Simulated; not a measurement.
# CeSm3B, PBE +U: a self-consistent calculation at fixed positions

Program: an electronic-structure code (development build), plane waves with its own PAW datasets. The cell is a known structure type with other elements put in, at an estimated volume. It was generated, and needn't be a real material.

## Input

Lengths are in Å, energies in eV and positions fractional. Keys for the starting density, mixing and convergence are left out.

```yaml
crystal:
  lattice:
    - [4.89828937, 0.0, 0.0]
    - [0.0, 4.89828937, 0.0]
    - [0.0, 0.0, 4.89828937]
  atoms:
    - { symbol: Ce, position: [0.0, 0.0, 0.0], spin: 1, spin_axis: [0.44721, 0.0, 0.89443] }
    - { symbol: Sm, position: [0.0, 0.5, 0.5], spin: 5, spin_axis: [0.44721, 0.0, -0.89443] }
    - { symbol: Sm, position: [0.5, 0.0, 0.5], spin: 5, spin_axis: [0.44721, 0.0, 0.89443] }
    - { symbol: Sm, position: [0.5, 0.5, 0.0], spin: 5, spin_axis: [0.44721, 0.0, -0.89443] }
    - { symbol: B, position: [0.5, 0.5, 0.5] }
kpoints:
  mp_grid: { grid: [4, 4, 4], shift: [0.0, 0.0, 0.0] }
magnetization:
  noncollinear: true
  spin_orbit: false
scf:
  occupations: { method: fermi_dirac }
hamiltonian:
  pseudopotentials: { kind: paw }
  xc: pbe
  hubbard:
    projectors: all-electron-ortho-atomic
    sites:
      - { species: Ce, l: f, u_eff: 7.02 }
      - { species: Sm, l: f, u_eff: 6.47 }
basis:
  ecutwfc: 420
```

## Result

- Free energy: -31457.8653 eV per cell, -6291.5731 eV per atom (its zero depends on the PAW datasets)
- Energy extrapolated to zero smearing: -31457.7464 eV per cell
- Valence electrons: 63
- k-points at the start of the run: 30
- Spin: spinor wavefunctions
- Total spin moment of the cell: about (19.4, 0.0, -6.6) μB

Electrons near each atom are the smooth valence density's integral over a sphere (radii in Å: Ce 1.40, Sm 1.40, B 1.15). The spheres may overlap, only waves up to 11 Å⁻¹ are summed, and the values aren't ionic charges. The spin moments are the program's own, under a smooth weight round each atom that overlaps its neighbours', so an atom can show some of a neighbour's spin and they needn't add up to the total.

| Atom | Electrons | Spin moment (x, y, z), μB |
|---|---|---|
| Ce 1 | 9.48 | 1.06, 0.00, -0.36 |
| Sm 2 | 14.12 | 5.25, 0.00, -1.79 |
| Sm 3 | 14.12 | 5.25, 0.00, -1.78 |
| Sm 4 | 14.12 | 5.25, 0.00, -1.78 |
| B 5 | 2.87 | 0.28, 0.00, -0.09 |

Eigenvalues of the Hubbard occupation matrices (spin and orbital together):

- Ce 1 4f: 0.00 0.00 0.00 0.00 0.00 0.00 0.00 0.00 0.00 0.00 0.00 0.00 0.00 0.99
- Sm 2 4f: 0.00 0.00 0.00 0.00 0.00 0.00 0.00 0.00 0.94 0.96 0.96 0.98 0.98 0.99
- Sm 3 4f: 0.00 0.00 0.00 0.00 0.00 0.00 0.00 0.00 0.94 0.96 0.96 0.98 0.98 0.99
- Sm 4 4f: 0.00 0.00 0.00 0.00 0.00 0.00 0.00 0.00 0.94 0.96 0.96 0.98 0.98 0.99

Long-wave Fourier components of the smooth valence density, as its integral over the cell times exp(-iG·r), in electrons:

| h k l | d, Å | Re | Im |
|---|---|---|---|
| 0 0 1 | 4.898 | -6.70 | 0.00 |
| 0 1 0 | 4.898 | -6.70 | 0.00 |
| 1 0 0 | 4.898 | -6.70 | 0.00 |
| 0 1 1 | 3.464 | -2.54 | 0.00 |
| 0 1 -1 | 3.464 | -2.54 | 0.00 |
| 1 0 1 | 3.464 | -2.54 | 0.00 |
| 1 0 -1 | 3.464 | -2.54 | 0.00 |
| 1 1 0 | 3.464 | -2.54 | 0.00 |
| 1 -1 0 | 3.464 | -2.54 | 0.00 |
| 1 1 1 | 2.828 | 27.7 | 0.00 |
| 1 1 -1 | 2.828 | 27.7 | 0.00 |
| 1 -1 1 | 2.828 | 27.7 | 0.00 |
| 1 -1 -1 | 2.828 | 27.7 | 0.00 |
| 0 0 2 | 2.449 | 25.3 | 0.00 |

This state isn't known to be the ground state. An open f shell has many self-consistent states, and a run often ends in a higher one.
